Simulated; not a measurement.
# CoS4Mo2, r2SCAN +U: a self-consistent calculation at fixed positions

Program: an electronic-structure code (development build), plane waves with its own PAW datasets. The cell is strained, with displaced atoms. It was generated, and needn't be a real material.

## Input

Lengths are in Å, energies in eV and positions fractional. Keys for the starting density, mixing and convergence are left out.

```yaml
crystal:
  lattice:
    - [-0.003343, 3.331964, -0.010849]
    - [3.630573, -1.686842, 5.128096]
    - [2.846929, 0.014183, -5.156213]
  atoms:
    - { symbol: Co, position: [0.02527, 0.975558, 0.967478] }
    - { symbol: S, position: [0.345061, 0.697637, 0.99686] }
    - { symbol: S, position: [0.66323, 0.275447, 0.996457] }
    - { symbol: S, position: [0.129721, 0.237818, 0.436192] }
    - { symbol: S, position: [0.907186, 0.797276, 0.582175] }
    - { symbol: Mo, position: [0.256722, 0.537038, 0.323594] }
    - { symbol: Mo, position: [0.728288, 0.500803, 0.70036] }
kpoints:
  mp_grid: { grid: [6, 3, 4], shift: [0.5, 0.0, 0.5] }
magnetization:
  spin_polarized: true
scf:
  occupations: { method: fermi_dirac }
hamiltonian:
  pseudopotentials: { kind: paw }
  xc: r2scan
  hubbard:
    projectors: all-electron-ortho-atomic
    sites:
      - { species: Co, l: d, u_eff: 5.44 }
      - { species: Mo, l: d, u_eff: 3.37 }
basis:
  ecutwfc: 500
```

## Result

- Free energy: -18685.1149 eV per cell, -2669.3021 eV per atom (its zero depends on the PAW datasets)
- Energy extrapolated to zero smearing: -18685.1148 eV per cell
- Valence electrons: 69
- k-points at the start of the run: 36
- Spin: collinear
- Total spin moment of the cell: about 3.0 μB

Electrons near each atom are the smooth valence density's integral over a sphere (radii in Å: Co 1.39, S 1.32, Mo 1.40). The spheres may overlap, only waves up to 11 Å⁻¹ are summed, and the values aren't ionic charges. The spin moments are the program's own, from other spheres that don't overlap.

| Atom | Electrons | Spin moment, μB |
|---|---|---|
| Co 1 | 16.69 | 2.41 |
| S 2 | 5.78 | 0.03 |
| S 3 | 5.57 | 0.08 |
| S 4 | 5.76 | 0.02 |
| S 5 | 6.00 | 0.01 |
| Mo 6 | 12.98 | 1.47 |
| Mo 7 | 13.17 | -1.32 |

Long-wave Fourier components of the smooth valence density, as its integral over the cell times exp(-iG·r), in electrons:

| h k l | d, Å | Re | Im |
|---|---|---|---|
| 0 1 0 | 5.653 | -8.21 | 4.65 |
| 0 0 1 | 5.304 | 7.21 | 4.42 |
| 0 1 -1 | 5.141 | 21.3 | -1.28 |
| 0 1 1 | 3.230 | 15.0 | 3.41 |
| 1 -1 0 | 3.200 | 12.3 | -3.60 |
| 1 0 0 | 3.192 | 12.5 | -2.53 |
| 0 2 -1 | 3.120 | 10.6 | 0.10 |
| 0 1 -2 | 2.943 | 19.1 | -2.82 |
| 1 -1 1 | 2.906 | 20.6 | 0.43 |
| 1 0 -1 | 2.893 | 20.9 | -2.43 |
| 0 2 0 | 2.826 | 16.8 | 0.62 |
| 0 0 2 | 2.652 | 7.93 | 6.03 |
| 1 -1 -1 | 2.600 | -8.27 | -8.53 |
| 1 0 1 | 2.599 | -6.09 | 1.58 |

This state isn't known to be the ground state.
